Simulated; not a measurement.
# Re2O4, PBEsol +U: a self-consistent calculation at fixed positions

Program: an electronic-structure code (development build), plane waves with its own PAW datasets. The cell is a known structure type with other elements put in, at an estimated volume. It was generated, and needn't be a real material.

## Input

Lengths are in Å, energies in eV and positions fractional. Keys for the starting density, mixing and convergence are left out.

```yaml
crystal:
  lattice:
    - [4.57858491, 0.0, 0.0]
    - [0.0, 4.57858491, 0.0]
    - [0.0, 0.0, 3.00974047]
  atoms:
    - { symbol: Re, position: [0.0, 0.0, 0.0], spin: 3.0 }
    - { symbol: Re, position: [0.5, 0.5, 0.5], spin: 3.0 }
    - { symbol: O, position: [0.304, 0.304, 0.0] }
    - { symbol: O, position: [0.696, 0.696, 0.0] }
    - { symbol: O, position: [0.804, 0.196, 0.5] }
    - { symbol: O, position: [0.196, 0.804, 0.5] }
kpoints:
  mp_grid: { grid: [4, 4, 6], shift: [0.0, 0.0, 0.5] }
magnetization:
  spin_polarized: true
scf:
  occupations: { method: fermi_dirac }
hamiltonian:
  pseudopotentials: { kind: paw }
  xc: pbesol
  hubbard:
    projectors: all-electron-ortho-atomic
    sites: [{ species: Re, l: d, u_eff: 2.29 }]
basis:
  ecutwfc: 420
```

## Result

- Free energy: -23710.8991 eV per cell, -3951.8165 eV per atom (its zero depends on the PAW datasets)
- Energy extrapolated to zero smearing: -23710.8820 eV per cell
- Valence electrons: 54
- k-points at the start of the run: 48 (the crystal's symmetry wasn't imposed)
- Spin: collinear
- Total spin moment of the cell: about 0.0 μB

Electrons near each atom are the smooth valence density's integral over a sphere (radii in Å: Re 1.40, O 0.95). The spheres may overlap, only waves up to 11 Å⁻¹ are summed, and the values aren't ionic charges. The spin moments are the program's own, from other spheres that don't overlap.

| Atom | Electrons | Spin moment, μB |
|---|---|---|
| Re 1 | 14.45 | -1.16 |
| Re 2 | 14.45 | 1.16 |
| O 3 | 5.87 | 0.06 |
| O 4 | 5.87 | 0.06 |
| O 5 | 5.87 | -0.06 |
| O 6 | 5.87 | -0.06 |

Long-wave Fourier components of the smooth valence density, as its integral over the cell times exp(-iG·r), in electrons:

| h k l | d, Å | Re | Im |
|---|---|---|---|
| 1 1 0 | 3.237 | 19.4 | 0.00 |
| 1 -1 0 | 3.237 | 19.4 | 0.00 |
| 0 1 1 | 2.515 | 8.08 | 0.00 |
| 0 1 -1 | 2.515 | 8.08 | 0.00 |
| 1 0 1 | 2.515 | 8.08 | 0.00 |
| 1 0 -1 | 2.515 | 8.08 | 0.00 |
| 0 2 0 | 2.289 | 0.61 | 0.00 |
| 2 0 0 | 2.289 | 0.61 | 0.00 |
| 1 1 1 | 2.204 | -12.1 | 0.00 |
| 1 1 -1 | 2.204 | -12.1 | 0.00 |
| 1 -1 1 | 2.204 | 12.1 | 0.00 |
| 1 -1 -1 | 2.204 | 12.1 | 0.00 |
| 1 2 0 | 2.048 | 7.41 | 0.00 |
| 1 -2 0 | 2.048 | -7.41 | 0.00 |

This state isn't known to be the ground state.
